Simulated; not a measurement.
# Ga3Mg3Ce3, PBE: a self-consistent calculation at fixed positions

Program: an electronic-structure code (development build), plane waves with its own PAW datasets. The cell is strained, with displaced atoms. It was generated, and needn't be a real material.

## Input

Lengths are in Å, energies in eV and positions fractional. Keys for the starting density, mixing and convergence are left out.

```yaml
crystal:
  lattice:
    - [3.656163, 6.324741, -0.005478]
    - [-3.656229, 6.324779, -0.009759]
    - [0.002587, -0.005315, 4.416305]
  atoms:
    - { symbol: Ga, position: [0.039413, 0.003929, 0.003747] }
    - { symbol: Ga, position: [0.307092, 0.34028, 0.520298] }
    - { symbol: Ga, position: [0.623383, 0.684771, 0.479364] }
    - { symbol: Mg, position: [0.759383, 0.236219, 0.452102] }
    - { symbol: Mg, position: [0.239106, 0.027114, 0.570379] }
    - { symbol: Mg, position: [0.990214, 0.777291, 0.542074] }
    - { symbol: Ce, position: [0.444514, 0.551161, 0.100245] }
    - { symbol: Ce, position: [0.533248, 0.042155, 0.035942] }
    - { symbol: Ce, position: [0.025379, 0.397457, 0.955166] }
kpoints:
  mp_grid: { grid: [3, 3, 4], shift: [0.5, 0.5, 0.0] }
magnetization:
  spin_polarized: false
scf:
  occupations: { method: fermi_dirac }
  lower_state_search: "off"
hamiltonian:
  pseudopotentials: { kind: paw }
  xc: pbe
basis:
  ecutwfc: 420
```

## Result

- Free energy: -36848.0980 eV per cell, -4094.2331 eV per atom (its zero depends on the PAW datasets)
- Energy extrapolated to zero smearing: -36847.7640 eV per cell
- Valence electrons: 105
- k-points at the start of the run: 19
- Spin: not polarised

Electrons near each atom are the smooth valence density's integral over a sphere (radii in Å: Ga 1.40, Mg 1.40, Ce 1.40). The spheres may overlap, only waves up to 11 Å⁻¹ are summed, and the values aren't ionic charges.

| Atom | Electrons |
|---|---|
| Ga 1 | 12.15 |
| Ga 2 | 12.35 |
| Ga 3 | 12.16 |
| Mg 4 | 9.08 |
| Mg 5 | 9.30 |
| Mg 6 | 8.94 |
| Ce 7 | 9.48 |
| Ce 8 | 9.40 |
| Ce 9 | 9.47 |

Long-wave Fourier components of the smooth valence density, as its integral over the cell times exp(-iG·r), in electrons:

| h k l | d, Å | Re | Im |
|---|---|---|---|
| 0 1 0 | 6.331 | 4.55 | -6.27 |
| 1 0 0 | 6.331 | 0.18 | -7.97 |
| 1 1 0 | 6.325 | 1.79 | -4.41 |
| 0 0 1 | 4.416 | -13.6 | -1.06 |
| 1 -1 0 | 3.656 | 19.7 | -2.39 |
| 1 2 0 | 3.653 | 13.5 | -3.30 |
| 2 1 0 | 3.653 | 13.8 | 9.77 |
| 0 1 -1 | 3.626 | 6.69 | -7.08 |
| 1 1 -1 | 3.625 | 5.72 | 4.91 |
| 1 0 -1 | 3.622 | 0.55 | -11.1 |
| 1 0 1 | 3.622 | 14.4 | 6.38 |
| 0 1 1 | 3.618 | 7.39 | 0.48 |
| 1 1 1 | 3.617 | 6.79 | -8.74 |
| 0 2 0 | 3.165 | 1.32 | -0.77 |

This state isn't known to be the ground state.
